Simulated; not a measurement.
# Br2O, r2SCAN: a self-consistent calculation at fixed positions

Program: an electronic-structure code (development build), plane waves with its own PAW datasets. The system is an isolated atom, molecule or cluster in a periodic box.

## Input

Lengths are in Å, energies in eV and positions fractional. Keys for the starting density, mixing and convergence are left out.

```yaml
crystal:
  lattice:
    - [12.88361, 0.0, 0.0]
    - [0.0, 11.228678, 0.0]
    - [0.0, 0.0, 13.906818]
  atoms:
    - { symbol: Br, position: [0.572771179, 0.509720278, 0.507700713] }
    - { symbol: Br, position: [0.427228821, 0.490195692, 0.395795024] }
    - { symbol: O, position: [0.539727012, 0.509804308, 0.604204976] }
kpoints:
  mp_grid: { grid: [1, 1, 1], shift: [0.0, 0.0, 0.0] }
magnetization:
  spin_polarized: false
scf:
  occupations: { method: gaussian, width: 0.066 }
  lower_state_search: "off"
hamiltonian:
  pseudopotentials: { kind: paw }
  xc: r2scan
basis:
  ecutwfc: 500
```

## Result

- Free energy: -6148.0674 eV per cell, -2049.3558 eV per atom (its zero depends on the PAW datasets)
- Energy extrapolated to zero smearing: -6148.0674 eV per cell
- Valence electrons: 20
- k-points at the start of the run: 1
- Spin: not polarised

Electrons near each atom are the smooth valence density's integral over a sphere (radii in Å: Br 1.40, O 0.95). The spheres may overlap, only waves up to 11 Å⁻¹ are summed, and the values aren't ionic charges.

| Atom | Electrons |
|---|---|
| Br 1 | 7.92 |
| Br 2 | 5.99 |
| O 3 | 6.06 |

Long-wave Fourier components of the smooth valence density, as its integral over the cell times exp(-iG·r), in electrons:

| h k l | d, Å | Re | Im |
|---|---|---|---|
| 0 0 1 | 13.907 | -16.6 | -0.13 |
| 1 0 0 | 12.884 | -17.7 | 1.31 |
| 0 1 0 | 11.229 | -18.9 | 0.34 |
| 1 0 1 | 9.451 | 12.0 | -1.80 |
| 1 0 -1 | 9.451 | 17.4 | -1.31 |
| 0 1 1 | 8.736 | 15.2 | -0.38 |
| 0 1 -1 | 8.736 | 16.1 | -0.29 |
| 1 1 0 | 8.465 | 16.3 | -1.61 |
| 1 -1 0 | 8.465 | 17.1 | -0.95 |
| 1 1 1 | 7.231 | -10.5 | 2.23 |
| 1 1 -1 | 7.231 | -16.5 | 1.40 |
| 1 -1 1 | 7.231 | -12.1 | 1.52 |
| 1 -1 -1 | 7.231 | -16.3 | 0.83 |
| 0 0 2 | 6.953 | 8.61 | -0.31 |

This state isn't known to be the ground state.
